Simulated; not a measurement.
# La2Si4V2, PBE: a self-consistent calculation at fixed positions

Program: an electronic-structure code (development build), plane waves with its own PAW datasets. The cell is a known structure type with other elements put in, at an estimated volume. It was generated, and needn't be a real material.

## Input

Lengths are in Å, energies in eV and positions fractional. Keys for the starting density, mixing and convergence are left out.

```yaml
crystal:
  lattice:
    - [2.118994, 3.670202, 0.0]
    - [-2.118994, 3.670202, 0.0]
    - [0.0, 0.0, 11.551445]
  atoms:
    - { symbol: La, position: [0.0, 0.0, 0.1867] }
    - { symbol: La, position: [0.0, 0.0, 0.8133] }
    - { symbol: Si, position: [0.3333, 0.3334, 0.9935] }
    - { symbol: Si, position: [0.6667, 0.6666, 0.0065] }
    - { symbol: Si, position: [0.3333, 0.3334, 0.3593] }
    - { symbol: Si, position: [0.6667, 0.6666, 0.6407] }
    - { symbol: V, position: [0.3333, 0.3334, 0.583] }
    - { symbol: V, position: [0.6667, 0.6666, 0.417] }
kpoints:
  mp_grid: { grid: [5, 5, 2], shift: [0.0, 0.0, 0.0] }
magnetization:
  spin_polarized: false
scf:
  occupations: { method: fermi_dirac }
  lower_state_search: "off"
hamiltonian:
  pseudopotentials: { kind: paw }
  xc: pbe
basis:
  ecutwfc: 420
```

## Result

- Free energy: -20870.8755 eV per cell, -2608.8594 eV per atom (its zero depends on the PAW datasets)
- Energy extrapolated to zero smearing: -20870.7720 eV per cell
- Valence electrons: 64
- k-points at the start of the run: 18
- Spin: not polarised

Electrons near each atom are the smooth valence density's integral over a sphere (radii in Å: La 1.40, Si 1.40, V 1.40). The spheres may overlap, only waves up to 11 Å⁻¹ are summed, and the values aren't ionic charges.

| Atom | Electrons |
|---|---|
| La 1 | 8.21 |
| La 2 | 8.21 |
| Si 3 | 3.40 |
| Si 4 | 3.40 |
| Si 5 | 3.47 |
| Si 6 | 3.47 |
| V 7 | 11.97 |
| V 8 | 11.97 |

Long-wave Fourier components of the smooth valence density, as its integral over the cell times exp(-iG·r), in electrons:

| h k l | d, Å | Re | Im |
|---|---|---|---|
| 0 0 1 | 11.551 | -11.3 | 0.00 |
| 0 0 2 | 5.776 | 4.64 | 0.00 |
| 0 0 3 | 3.850 | -3.76 | 0.00 |
| 0 1 0 | 3.670 | -2.23 | 0.00 |
| 1 1 0 | 3.670 | -2.21 | 0.00 |
| 1 0 0 | 3.670 | -2.21 | 0.00 |
| 0 1 1 | 3.498 | 17.2 | 0.00 |
| 0 1 -1 | 3.498 | 5.40 | 0.00 |
| 1 1 1 | 3.498 | 5.39 | 0.00 |
| 1 1 -1 | 3.498 | 17.2 | 0.00 |
| 1 0 1 | 3.498 | 17.2 | 0.00 |
| 1 0 -1 | 3.498 | 5.39 | 0.00 |
| 0 1 2 | 3.098 | -21.4 | 0.00 |
| 0 1 -2 | 3.098 | -0.60 | 0.00 |

This state isn't known to be the ground state.
